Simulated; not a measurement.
# O4IZrCr2, a composed functional: a self-consistent calculation at fixed positions

Program: an electronic-structure code (development build), plane waves with its own PAW datasets. The cell is a known structure type with other elements put in, at an estimated volume. It was generated, and needn't be a real material.

## Input

Lengths are in Å, energies in eV and positions fractional. Keys for the starting density, mixing and convergence are left out.

```yaml
crystal:
  lattice:
    - [3.471424, 0.0, 0.0]
    - [0.0, 3.471424, 0.0]
    - [0.0, 0.0, 8.413109]
  atoms:
    - { symbol: O, position: [0.5, 0.0, 0.85] }
    - { symbol: O, position: [0.0, 0.5, 0.85] }
    - { symbol: O, position: [0.5, 0.0, 0.15] }
    - { symbol: O, position: [0.0, 0.5, 0.15] }
    - { symbol: I, position: [0.0, 0.0, 0.5] }
    - { symbol: Zr, position: [0.0, 0.0, 0.0] }
    - { symbol: Cr, position: [0.5, 0.5, 0.7365] }
    - { symbol: Cr, position: [0.5, 0.5, 0.2635] }
kpoints:
  mp_grid: { grid: [5, 5, 2], shift: [0.5, 0.5, 0.5] }
magnetization:
  spin_polarized: false
scf:
  occupations: { method: fermi_dirac, width: 0.0252 }
  lower_state_search: "off"
hamiltonian:
  pseudopotentials: { kind: paw }
  xc: { exchange: r2scan, correlation: pbe }
basis:
  ecutwfc: 500
```

## Result

- Free energy: -20764.4219 eV per cell, -2595.5527 eV per atom (its zero depends on the PAW datasets)
- Energy extrapolated to zero smearing: -20764.4101 eV per cell
- Valence electrons: 81
- k-points at the start of the run: 6
- Spin: not polarised

Electrons near each atom are the smooth valence density's integral over a sphere (radii in Å: O 0.95, I 1.40, Zr 1.40, Cr 1.40). The spheres may overlap, only waves up to 11 Å⁻¹ are summed, and the values aren't ionic charges.

| Atom | Electrons |
|---|---|
| O 1 | 5.87 |
| O 2 | 5.87 |
| O 3 | 5.87 |
| O 4 | 5.87 |
| I 5 | 15.18 |
| Zr 6 | 10.40 |
| Cr 7 | 13.68 |
| Cr 8 | 13.68 |

Long-wave Fourier components of the smooth valence density, as its integral over the cell times exp(-iG·r), in electrons:

| h k l | d, Å | Re | Im |
|---|---|---|---|
| 0 0 1 | 8.413 | 6.44 | 0.00 |
| 0 0 2 | 4.207 | -7.67 | 0.00 |
| 0 1 0 | 3.471 | -2.15 | 0.00 |
| 1 0 0 | 3.471 | -2.15 | 0.00 |
| 0 1 1 | 3.209 | -2.74 | 0.00 |
| 0 1 -1 | 3.209 | -2.74 | 0.00 |
| 1 0 1 | 3.209 | -2.74 | 0.00 |
| 1 0 -1 | 3.209 | -2.74 | 0.00 |
| 0 0 3 | 2.804 | -16.4 | 0.00 |
| 0 1 2 | 2.677 | 31.2 | 0.00 |
| 0 1 -2 | 2.677 | 31.2 | 0.00 |
| 1 0 2 | 2.677 | 31.2 | 0.00 |
| 1 0 -2 | 2.677 | 31.2 | 0.00 |
| 1 1 0 | 2.455 | 13.5 | 0.00 |

This state isn't known to be the ground state.
